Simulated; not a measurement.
# Pd4Gd2Tl2, PBE: a self-consistent calculation at fixed positions

Program: an electronic-structure code (development build), plane waves with its own PAW datasets. The cell is a known structure type with other elements put in, at an estimated volume. It was generated, and needn't be a real material.

## Input

Lengths are in Å, energies in eV and positions fractional. Keys for the starting density, mixing and convergence are left out.

```yaml
crystal:
  lattice:
    - [2.34743533, 4.06587366, 0.0]
    - [-2.34743533, 4.06587366, 0.0]
    - [0.0, 0.0, 9.33200735]
  atoms:
    - { symbol: Pd, position: [0.3333, 0.3334, 0.5775], spin: 4.34 }
    - { symbol: Pd, position: [0.6666, 0.6667, 0.0775], spin: 4.34 }
    - { symbol: Pd, position: [0.3333, 0.3334, 0.9225], spin: 4.34 }
    - { symbol: Pd, position: [0.6667, 0.6667, 0.4225], spin: 4.34 }
    - { symbol: Gd, position: [0.3333, 0.3334, 0.25], spin: 0.0 }
    - { symbol: Gd, position: [0.6666, 0.6667, 0.75], spin: 0.0 }
    - { symbol: Tl, position: [0.0, 0.0, 0.0], spin: 0.6 }
    - { symbol: Tl, position: [0.0, 0.0, 0.5], spin: 0.6 }
kpoints:
  mp_grid: { grid: [5, 5, 2], shift: [0.0, 0.0, 0.0] }
magnetization:
  spin_polarized: true
scf:
  occupations: { method: fermi_dirac, width: 0.0141 }
  lower_state_search: "off"
hamiltonian:
  pseudopotentials: { kind: paw }
  xc: pbe
basis:
  ecutwfc: 420
```

## Result

- Free energy: -69449.0163 eV per cell, -8681.1270 eV per atom (its zero depends on the PAW datasets)
- Valence electrons: 134
- Spin: collinear
- Total spin moment of the cell: about -14.4 μB

Electrons near each atom are the smooth valence density's integral over a sphere (radii in Å: Pd 1.40, Gd 1.40, Tl 1.40). The spheres may overlap, only waves up to 11 Å⁻¹ are summed, and the values aren't ionic charges. The spin moments are the program's own, from other spheres that don't overlap.

| Atom | Electrons | Spin moment, μB |
|---|---|---|
| Pd 1 | 17.27 | -0.01 |
| Pd 2 | 17.27 | -0.01 |
| Pd 3 | 17.27 | -0.01 |
| Pd 4 | 17.27 | -0.01 |
| Gd 5 | 15.61 | -6.98 |
| Gd 6 | 15.61 | -6.98 |
| Tl 7 | 11.42 | -0.01 |
| Tl 8 | 11.41 | -0.01 |

Long-wave Fourier components of the smooth valence density, as its integral over the cell times exp(-iG·r), in electrons:

| h k l | d, Å | Re | Im |
|---|---|---|---|
| 0 0 2 | 4.666 | 25.5 | 0.00 |
| 0 1 0 | 4.066 | -23.1 | 0.01 |
| 1 0 0 | 4.066 | -23.1 | -0.01 |
| 1 1 0 | 4.066 | -23.1 | 0.00 |
| 0 1 1 | 3.728 | 0.81 | 0.00 |
| 0 1 -1 | 3.728 | -0.81 | 0.00 |
| 1 0 1 | 3.728 | 0.81 | -0.01 |
| 1 0 -1 | 3.728 | -0.82 | 0.00 |
| 1 1 1 | 3.728 | -0.80 | 0.00 |
| 1 1 -1 | 3.728 | 0.82 | -0.01 |
| 0 1 2 | 3.065 | 11.4 | 0.00 |
| 0 1 -2 | 3.065 | 11.4 | 0.00 |
| 1 0 2 | 3.065 | 11.4 | 0.01 |
| 1 0 -2 | 3.065 | 11.4 | 0.00 |

This state isn't known to be the ground state.
